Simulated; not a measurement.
# O3TiYb, PBE +U with spin-orbit coupling: a self-consistent calculation at fixed positions

Program: an electronic-structure code (development build), plane waves with its own PAW datasets. The cell is a known structure type with other elements put in, at an estimated volume. It was generated, and needn't be a real material.

## Input

Lengths are in Å, energies in eV and positions fractional. Keys for the starting density, mixing and convergence are left out.

```yaml
crystal:
  lattice:
    - [3.765515, 0.0, 0.0]
    - [0.0, 3.765515, 0.0]
    - [0.0, 0.0, 3.765515]
  atoms:
    - { symbol: O, position: [0.5, 0.5, 0.0] }
    - { symbol: O, position: [0.0, 0.5, 0.5] }
    - { symbol: O, position: [0.5, 0.0, 0.5] }
    - { symbol: Ti, position: [0.5, 0.5, 0.5], spin: 1, spin_axis: [0.21428, 0.97535, -0.05268] }
    - { symbol: Yb, position: [0.0, 0.0, 0.0], spin: 1, spin_axis: [0.21428, 0.97535, -0.05268] }
kpoints:
  mp_grid: { grid: [5, 5, 5], shift: [0.5, 0.5, 0.5] }
magnetization:
  noncollinear: true
  spin_orbit: true
scf:
  occupations: { method: fermi_dirac }
hamiltonian:
  pseudopotentials: { kind: paw_fr }
  xc: pbe
  hubbard:
    projectors: all-electron-ortho-atomic
    sites:
      - { species: Ti, l: d, u_eff: 2.54 }
      - { species: Yb, l: f, u_eff: 5.12 }
basis:
  ecutwfc: 420
```

## Result

- Free energy: -18017.7430 eV per cell, -3603.5486 eV per atom (its zero depends on the PAW datasets)
- Energy extrapolated to zero smearing: -18017.7343 eV per cell
- Valence electrons: 54
- k-points at the start of the run: 63
- Spin: spinor wavefunctions, with every site's spin moment under 0.01 μB

Electrons near each atom are the smooth valence density's integral over a sphere (radii in Å: O 0.95, Ti 1.40, Yb 1.40). The spheres may overlap, only waves up to 11 Å⁻¹ are summed, and the values aren't ionic charges.

| Atom | Electrons |
|---|---|
| O 1 | 5.83 |
| O 2 | 5.83 |
| O 3 | 5.83 |
| Ti 4 | 12.80 |
| Yb 5 | 22.11 |

Eigenvalues of the Hubbard occupation matrices (spin and orbital together):

- Ti 4 3d: 0.18 0.18 0.18 0.18 0.19 0.19 0.30 0.30 0.30 0.30
- Yb 5 4f: 0.97 0.97 0.99 0.99 0.99 0.99 1.00 1.00 1.00 1.00 1.00 1.00 1.00 1.00

Long-wave Fourier components of the smooth valence density, as the integral over the cell of the density times exp(-iG·r), in electrons:

| h k l | d, Å | Re | Im |
|---|---|---|---|
| 0 0 1 | 3.765 | 5.11 | 0.00 |
| 0 1 0 | 3.765 | 5.11 | 0.00 |
| 1 0 0 | 3.765 | 5.11 | 0.00 |
| 0 1 1 | 2.663 | 17.7 | 0.00 |
| 0 1 -1 | 2.663 | 17.7 | 0.00 |
| 1 0 1 | 2.663 | 17.7 | 0.00 |
| 1 0 -1 | 2.663 | 17.7 | 0.00 |
| 1 1 0 | 2.663 | 17.7 | 0.00 |
| 1 -1 0 | 2.663 | 17.7 | 0.00 |
| 1 1 1 | 2.174 | 18.0 | 0.00 |
| 1 1 -1 | 2.174 | 18.0 | 0.00 |
| 1 -1 1 | 2.174 | 18.0 | 0.00 |
| 1 -1 -1 | 2.174 | 18.0 | 0.00 |
| 0 0 2 | 1.883 | 24.0 | 0.00 |

This state isn't known to be the ground state.
